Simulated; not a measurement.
# AgHg2F12, PBE: a self-consistent calculation at fixed positions

Program: an electronic-structure code (development build), plane waves with its own PAW datasets. The cell is a known structure type with other elements put in, at an estimated volume. It was generated, and needn't be a real material.

## Input

Lengths are in Å, energies in eV and positions fractional. Keys for the starting density, mixing and convergence are left out.

```yaml
crystal:
  lattice:
    - [5.260624, 0.0, 0.0]
    - [2.301372, 5.001238, 0.0]
    - [0.151203, 2.320958, 8.529099]
  atoms:
    - { symbol: Ag, position: [0.5, 0.5, 0.5] }
    - { symbol: Hg, position: [0.73221, 0.01298, 0.234] }
    - { symbol: Hg, position: [0.26779, 0.98702, 0.766] }
    - { symbol: F, position: [0.3479, 0.2279, 0.2258] }
    - { symbol: F, position: [0.6521, 0.7721, 0.7742] }
    - { symbol: F, position: [0.7739, 0.2253, 0.3719] }
    - { symbol: F, position: [0.2261, 0.7747, 0.6281] }
    - { symbol: F, position: [0.6906, 0.773, 0.1338] }
    - { symbol: F, position: [0.3094, 0.227, 0.8662] }
    - { symbol: F, position: [0.7935, 0.2401, 0.0606] }
    - { symbol: F, position: [0.2065, 0.7599, 0.9394] }
    - { symbol: F, position: [0.6922, 0.7728, 0.431] }
    - { symbol: F, position: [0.3078, 0.2272, 0.569] }
    - { symbol: F, position: [0.1209, 0.792, 0.2899] }
    - { symbol: F, position: [0.8791, 0.208, 0.7101] }
kpoints:
  mp_grid: { grid: [4, 4, 2], shift: [0.5, 0.0, 0.5] }
magnetization:
  spin_polarized: false
scf:
  occupations: { method: methfessel_paxton, width: 0.0431 }
  lower_state_search: "off"
hamiltonian:
  pseudopotentials: { kind: paw }
  xc: pbe
basis:
  ecutwfc: 420
```

## Result

- Free energy: -44893.3313 eV per cell, -2992.8888 eV per atom (its zero depends on the PAW datasets)
- Energy extrapolated to zero smearing: -44893.3305 eV per cell
- Valence electrons: 143
- k-points at the start of the run: 16
- Spin: not polarised

Electrons near each atom are the smooth valence density's integral over a sphere (radii in Å: Ag 1.40, Hg 1.40, F 0.96). The spheres may overlap, only waves up to 11 Å⁻¹ are summed, and the values aren't ionic charges.

| Atom | Electrons |
|---|---|
| Ag 1 | 17.89 |
| Hg 2 | 19.87 |
| Hg 3 | 19.87 |
| F 4 | 6.66 |
| F 5 | 6.66 |
| F 6 | 6.68 |
| F 7 | 6.68 |
| F 8 | 6.68 |
| F 9 | 6.68 |
| F 10 | 6.68 |
| F 11 | 6.68 |
| F 12 | 6.68 |
| F 13 | 6.68 |
| F 14 | 6.68 |
| F 15 | 6.68 |

Long-wave Fourier components of the smooth valence density, as its integral over the cell times exp(-iG·r), in electrons:

| h k l | d, Å | Re | Im |
|---|---|---|---|
| 0 0 1 | 8.529 | -15.3 | 0.00 |
| 0 1 0 | 4.826 | 27.5 | 0.00 |
| 0 1 1 | 4.771 | 14.9 | 0.00 |
| 1 0 0 | 4.756 | -21.1 | 0.00 |
| 1 1 0 | 4.475 | 14.3 | 0.00 |
| 1 0 -1 | 4.337 | -24.2 | 0.00 |
| 0 0 2 | 4.264 | -22.0 | 0.00 |
| 1 1 1 | 4.236 | 23.8 | 0.00 |
| 1 0 1 | 3.992 | 51.0 | 0.00 |
| 0 1 -1 | 3.795 | 17.6 | 0.00 |
| 1 1 -1 | 3.736 | -48.4 | 0.00 |
| 0 1 2 | 3.716 | -47.7 | 0.00 |
| 1 1 2 | 3.352 | 18.5 | 0.00 |
| 1 0 -2 | 3.341 | -16.4 | 0.00 |

This state isn't known to be the ground state.
